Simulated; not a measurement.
# Zr4N4Se2, r2SCAN: a self-consistent calculation at fixed positions

Program: an electronic-structure code (development build), plane waves with its own PAW datasets. The cell is a known structure type with other elements put in, at an estimated volume. It was generated, and needn't be a real material.

## Input

Lengths are in Å, energies in eV and positions fractional. Keys for the starting density, mixing and convergence are left out.

```yaml
crystal:
  lattice:
    - [3.647656, 0.0, 0.0]
    - [-1.823828, 3.158965, 0.0]
    - [0.0, 0.0, 12.948118]
  atoms:
    - { symbol: Zr, position: [0.3333, 0.6667, 0.8975] }
    - { symbol: Zr, position: [0.6666, 0.3333, 0.3975] }
    - { symbol: Zr, position: [0.3333, 0.6667, 0.6025] }
    - { symbol: Zr, position: [0.6667, 0.3334, 0.1025] }
    - { symbol: "N", position: [0.3333, 0.6667, 0.0809] }
    - { symbol: "N", position: [0.6666, 0.3333, 0.5809] }
    - { symbol: "N", position: [0.3333, 0.6667, 0.4191] }
    - { symbol: "N", position: [0.6667, 0.3334, 0.9191] }
    - { symbol: Se, position: [0.0, 0.0, 0.25] }
    - { symbol: Se, position: [0.0, 0.0, 0.75] }
kpoints:
  mp_grid: { grid: [6, 6, 2], shift: [0.0, 0.0, 0.0] }
magnetization:
  spin_polarized: false
scf:
  occupations: { method: gaussian, width: 0.2913 }
  lower_state_search: "off"
hamiltonian:
  pseudopotentials: { kind: paw }
  xc: r2scan
basis:
  ecutwfc: 500
```

## Result

- Free energy: -29293.5184 eV per cell, -2929.3518 eV per atom (its zero depends on the PAW datasets)
- Energy extrapolated to zero smearing: -29293.5167 eV per cell
- Valence electrons: 100
- k-points at the start of the run: 26
- Spin: not polarised

Electrons near each atom are the smooth valence density's integral over a sphere (radii in Å: Zr 1.40, N 1.02, Se 1.40). The spheres may overlap, only waves up to 11 Å⁻¹ are summed, and the values aren't ionic charges.

| Atom | Electrons |
|---|---|
| Zr 1 | 10.22 |
| Zr 2 | 10.22 |
| Zr 3 | 10.22 |
| Zr 4 | 10.22 |
| N 5 | 5.03 |
| N 6 | 5.03 |
| N 7 | 5.03 |
| N 8 | 5.03 |
| Se 9 | 15.30 |
| Se 10 | 15.30 |

Long-wave Fourier components of the smooth valence density, as its integral over the cell times exp(-iG·r), in electrons:

| h k l | d, Å | Re | Im |
|---|---|---|---|
| 0 0 2 | 6.474 | -8.32 | 0.00 |
| 0 0 4 | 3.237 | -5.12 | 0.00 |
| 0 1 0 | 3.159 | 2.72 | 0.00 |
| 1 0 0 | 3.159 | 2.72 | 0.00 |
| 1 -1 0 | 3.159 | 2.72 | -0.01 |
| 0 1 1 | 3.069 | -6.43 | 0.00 |
| 0 1 -1 | 3.069 | 6.42 | 0.00 |
| 1 0 1 | 3.069 | 6.43 | 0.00 |
| 1 0 -1 | 3.069 | -6.42 | 0.00 |
| 1 -1 1 | 3.069 | -6.42 | 0.00 |
| 1 -1 -1 | 3.069 | 6.42 | 0.00 |
| 0 1 2 | 2.839 | -27.9 | 0.00 |
| 0 1 -2 | 2.839 | -27.9 | 0.00 |
| 1 0 2 | 2.839 | -27.9 | 0.00 |

This state isn't known to be the ground state.
